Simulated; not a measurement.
# Nb4O11K4, r2SCAN +U: a self-consistent calculation at fixed positions

Program: an electronic-structure code (development build), plane waves with its own PAW datasets. The cell is a crystal's, with a point defect. It was generated, and needn't be a real material.

## Input

Lengths are in Å, energies in eV and positions fractional. Keys for the starting density, mixing and convergence are left out.

```yaml
crystal:
  lattice:
    - [4.01624546, 4.01624546, 0.0]
    - [-4.01624546, 4.01624546, 0.0]
    - [0.0, 0.0, 8.03249091]
  atoms:
    - { symbol: Nb, position: [0.0, 0.0, 0.0] }
    - { symbol: Nb, position: [0.0, 0.0, 0.5] }
    - { symbol: Nb, position: [0.5, 0.5, 0.0] }
    - { symbol: Nb, position: [0.5, 0.5, 0.5], spin: 1.0 }
    - { symbol: O, position: [0.25, 0.75, 0.0] }
    - { symbol: O, position: [0.243569635, 0.756430365, 0.5] }
    - { symbol: O, position: [0.75, 0.25, 0.0] }
    - { symbol: O, position: [0.756430365, 0.243569635, 0.5] }
    - { symbol: O, position: [0.25, 0.25, 0.0] }
    - { symbol: O, position: [0.243569635, 0.243569635, 0.5] }
    - { symbol: O, position: [0.75, 0.75, 0.0] }
    - { symbol: O, position: [0.756430365, 0.756430365, 0.5] }
    - { symbol: O, position: [0.0, 0.0, 0.25] }
    - { symbol: O, position: [0.0, 0.0, 0.75] }
    - { symbol: O, position: [0.5, 0.5, 0.243569635] }
    - { symbol: K, position: [0.5, 0.0, 0.25] }
    - { symbol: K, position: [0.5, 0.0, 0.75] }
    - { symbol: K, position: [0.0, 0.5, 0.25] }
    - { symbol: K, position: [0.0, 0.5, 0.75] }
kpoints:
  mp_grid: { grid: [3, 3, 3], shift: [0.5, 0.5, 0.5] }
magnetization:
  spin_polarized: true
scf:
  occupations: { method: fermi_dirac, width: 0.0143 }
hamiltonian:
  pseudopotentials: { kind: paw }
  xc: r2scan
  hubbard:
    projectors: all-electron-ortho-atomic
    sites: [{ species: Nb, l: d, u_eff: 4.42 }]
basis:
  ecutwfc: 500
total_charge: 1
```

## Result

- Free energy: -30690.7938 eV per cell, -1615.3049 eV per atom (its zero depends on the PAW datasets)
- Energy extrapolated to zero smearing: -30690.7938 eV per cell
- Valence electrons: 153
- k-points at the start of the run: 6
- Spin: collinear
- Total spin moment of the cell: about 1.0 μB

Electrons near each atom are the smooth valence density's integral over a sphere (radii in Å: Nb 1.40, O 0.95, K 1.40). The spheres may overlap, only waves up to 11 Å⁻¹ are summed, and the values aren't ionic charges. The spin moments are the program's own, from other spheres that don't overlap.

| Atom | Electrons | Spin moment, μB |
|---|---|---|
| Nb 1 | 11.64 | 0.00 |
| Nb 2 | 11.91 | 0.00 |
| Nb 3 | 11.53 | 0.07 |
| Nb 4 | 11.20 | 0.22 |
| O 5 | 5.78 | 0.00 |
| O 6 | 5.78 | -0.01 |
| O 7 | 5.78 | 0.00 |
| O 8 | 5.78 | -0.01 |
| O 9 | 5.78 | 0.00 |
| O 10 | 5.78 | -0.01 |
| O 11 | 5.78 | 0.00 |
| O 12 | 5.78 | -0.01 |
| O 13 | 5.78 | 0.00 |
| O 14 | 5.79 | 0.00 |
| O 15 | 5.75 | 0.01 |
| K 16 | 7.92 | 0.00 |
| K 17 | 7.92 | 0.01 |
| K 18 | 7.92 | 0.00 |
| K 19 | 7.92 | 0.01 |

Long-wave Fourier components of the smooth valence density, as its integral over the cell times exp(-iG·r), in electrons:

| h k l | d, Å | Re | Im |
|---|---|---|---|
| 0 0 1 | 8.033 | 0.23 | -5.91 |
| 0 1 0 | 5.680 | 6.67 | 0.00 |
| 1 0 0 | 5.680 | 6.67 | 0.00 |
| 0 1 1 | 4.638 | -1.11 | 5.49 |
| 0 1 -1 | 4.638 | -1.11 | -5.49 |
| 1 0 1 | 4.638 | -1.11 | 5.49 |
| 1 0 -1 | 4.638 | -1.11 | -5.49 |
| 1 1 0 | 4.016 | 23.9 | 0.00 |
| 1 -1 0 | 4.016 | 23.9 | 0.00 |
| 0 0 2 | 4.016 | 34.5 | -0.48 |
| 1 1 1 | 3.592 | 0.15 | -4.98 |
| 1 1 -1 | 3.592 | 0.15 | 4.98 |
| 1 -1 1 | 3.592 | 0.15 | -4.98 |
| 1 -1 -1 | 3.592 | 0.15 | 4.98 |

This state isn't known to be the ground state.
